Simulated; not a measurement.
# ReBr6K2, PBE: a self-consistent calculation at fixed positions

Program: an electronic-structure code (development build), plane waves with its own PAW datasets. The cell is a slab in vacuum. It was generated, and needn't be a real material.

## Input

Lengths are in Å, energies in eV and positions fractional. Keys for the starting density, mixing and convergence are left out.

```yaml
crystal:
  lattice:
    - [7.161388, 0.0, 0.0]
    - [3.601272, -6.192441, 0.0]
    - [0.0, 0.0, 14.433811]
  atoms:
    - { symbol: Re, position: [0.184684, 0.204137, 0.209057] }
    - { symbol: Br, position: [0.54019, 0.967755, 0.305489] }
    - { symbol: Br, position: [0.032866, 0.484866, 0.307365] }
    - { symbol: Br, position: [0.819048, 0.356447, 0.108311] }
    - { symbol: Br, position: [0.333428, 0.872027, 0.093315] }
    - { symbol: Br, position: [0.337, 0.371399, 0.107393] }
    - { symbol: Br, position: [0.015536, 0.029327, 0.307166] }
    - { symbol: K, position: [0.495048, 0.495271, 0.298235] }
    - { symbol: K, position: [0.85168, 0.820136, 0.107444] }
kpoints:
  mp_grid: { grid: [3, 3, 1], shift: [0.5, 0.5, 0.0] }
magnetization:
  spin_polarized: true
  magnetic_field: 23.54
scf:
  occupations: { method: fermi_dirac }
hamiltonian:
  pseudopotentials: { kind: paw }
  xc: pbe
basis:
  ecutwfc: 420
```

## Result

- Free energy: -30650.4255 eV per cell, -3405.6028 eV per atom (its zero depends on the PAW datasets)
- Energy extrapolated to zero smearing: -30650.4220 eV per cell
- Valence electrons: 75
- k-points at the start of the run: 5
- Spin: collinear
- Total spin moment of the cell: about 3.0 μB

Electrons near each atom are the smooth valence density's integral over a sphere (radii in Å: Re 1.40, Br 1.40, K 1.40). The spheres may overlap, only waves up to 11 Å⁻¹ are summed, and the values aren't ionic charges. The spin moments are the program's own, from other spheres that don't overlap.

| Atom | Electrons | Spin moment, μB |
|---|---|---|
| Re 1 | 13.52 | 1.58 |
| Br 2 | 6.07 | 0.03 |
| Br 3 | 6.32 | 0.11 |
| Br 4 | 6.06 | 0.01 |
| Br 5 | 6.08 | 0.04 |
| Br 6 | 6.15 | 0.07 |
| Br 7 | 6.11 | 0.03 |
| K 8 | 7.80 | 0.01 |
| K 9 | 7.79 | 0.00 |

Long-wave Fourier components of the smooth valence density, as the integral over the cell of the density times exp(-iG·r), in electrons:

| h k l | d, Å | Re | Im |
|---|---|---|---|
| 0 0 1 | 14.434 | 17.0 | -58.9 |
| 0 0 2 | 7.217 | -25.1 | -15.3 |
| 1 1 0 | 6.208 | -8.96 | -7.09 |
| 0 1 0 | 6.192 | 1.52 | -10.6 |
| 1 0 0 | 6.191 | 4.37 | -10.9 |
| 1 1 1 | 5.703 | -9.71 | 6.98 |
| 1 1 -1 | 5.703 | 3.42 | -9.25 |
| 0 1 1 | 5.691 | -9.79 | -1.92 |
| 0 1 -1 | 5.691 | 12.0 | 0.28 |
| 1 0 1 | 5.689 | -8.17 | -5.76 |
| 1 0 -1 | 5.689 | 12.2 | 1.87 |
| 0 0 3 | 4.811 | 2.02 | -0.31 |
| 1 1 2 | 4.707 | 4.16 | 11.6 |
| 1 1 -2 | 4.707 | 7.45 | 0.12 |

This state isn't known to be the ground state.
